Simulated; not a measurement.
# Zn2Sb2, r2SCAN: a self-consistent calculation at fixed positions

Program: an electronic-structure code (development build), plane waves with its own PAW datasets. The cell is a crystal's, with a point defect. It was generated, and needn't be a real material.

## Input

Lengths are in Å, energies in eV and positions fractional. Keys for the starting density, mixing and convergence are left out.

```yaml
crystal:
  lattice:
    - [4.489755, 0.095101, -0.018443]
    - [-2.162517, 3.917467, 0.096648]
    - [-0.030996, 0.169671, 7.756942]
  atoms:
    - { symbol: Zn, position: [0.299483, 0.660503, 0.650536] }
    - { symbol: Zn, position: [0.797978, 0.425758, 0.34196] }
    - { symbol: Sb, position: [0.342673, 0.685404, 0.252946] }
    - { symbol: Sb, position: [0.615024, 0.27871, 0.749832] }
kpoints:
  mp_grid: { grid: [5, 5, 3], shift: [0.5, 0.0, 0.5] }
magnetization:
  spin_polarized: false
scf:
  occupations: { method: fermi_dirac }
  lower_state_search: "off"
hamiltonian:
  pseudopotentials: { kind: paw }
  xc: r2scan
basis:
  ecutwfc: 500
```

## Result

- Free energy: -19647.6876 eV per cell, -4911.9219 eV per atom (its zero depends on the PAW datasets)
- Energy extrapolated to zero smearing: -19647.6310 eV per cell
- Valence electrons: 54
- k-points at the start of the run: 38
- Spin: not polarised

Electrons near each atom are the smooth valence density's integral over a sphere (radii in Å: Zn 1.40, Sb 1.40). The spheres may overlap, only waves up to 11 Å⁻¹ are summed, and the values aren't ionic charges.

| Atom | Electrons |
|---|---|
| Zn 1 | 11.09 |
| Zn 2 | 11.25 |
| Sb 3 | 13.11 |
| Sb 4 | 13.00 |

Long-wave Fourier components of the smooth valence density, as its integral over the cell times exp(-iG·r), in electrons:

| h k l | d, Å | Re | Im |
|---|---|---|---|
| 0 0 1 | 7.751 | -12.9 | -0.29 |
| 1 0 0 | 3.976 | -14.0 | -1.88 |
| 0 1 0 | 3.959 | -19.8 | 3.13 |
| 0 0 2 | 3.876 | -28.1 | 0.03 |
| 1 -1 0 | 3.835 | -23.8 | 0.25 |
| 0 1 1 | 3.591 | 16.9 | 2.64 |
| 1 0 1 | 3.558 | -0.40 | -6.06 |
| 1 0 -1 | 3.518 | 0.89 | 7.04 |
| 1 -1 -1 | 3.478 | 1.29 | -1.55 |
| 0 1 -1 | 3.465 | -1.86 | -7.40 |
| 1 -1 1 | 3.398 | 12.4 | 0.23 |
| 0 1 2 | 2.833 | 18.7 | -2.90 |
| 1 0 2 | 2.795 | -3.37 | 5.19 |
| 1 -1 -2 | 2.767 | 1.91 | 0.94 |

This state isn't known to be the ground state.
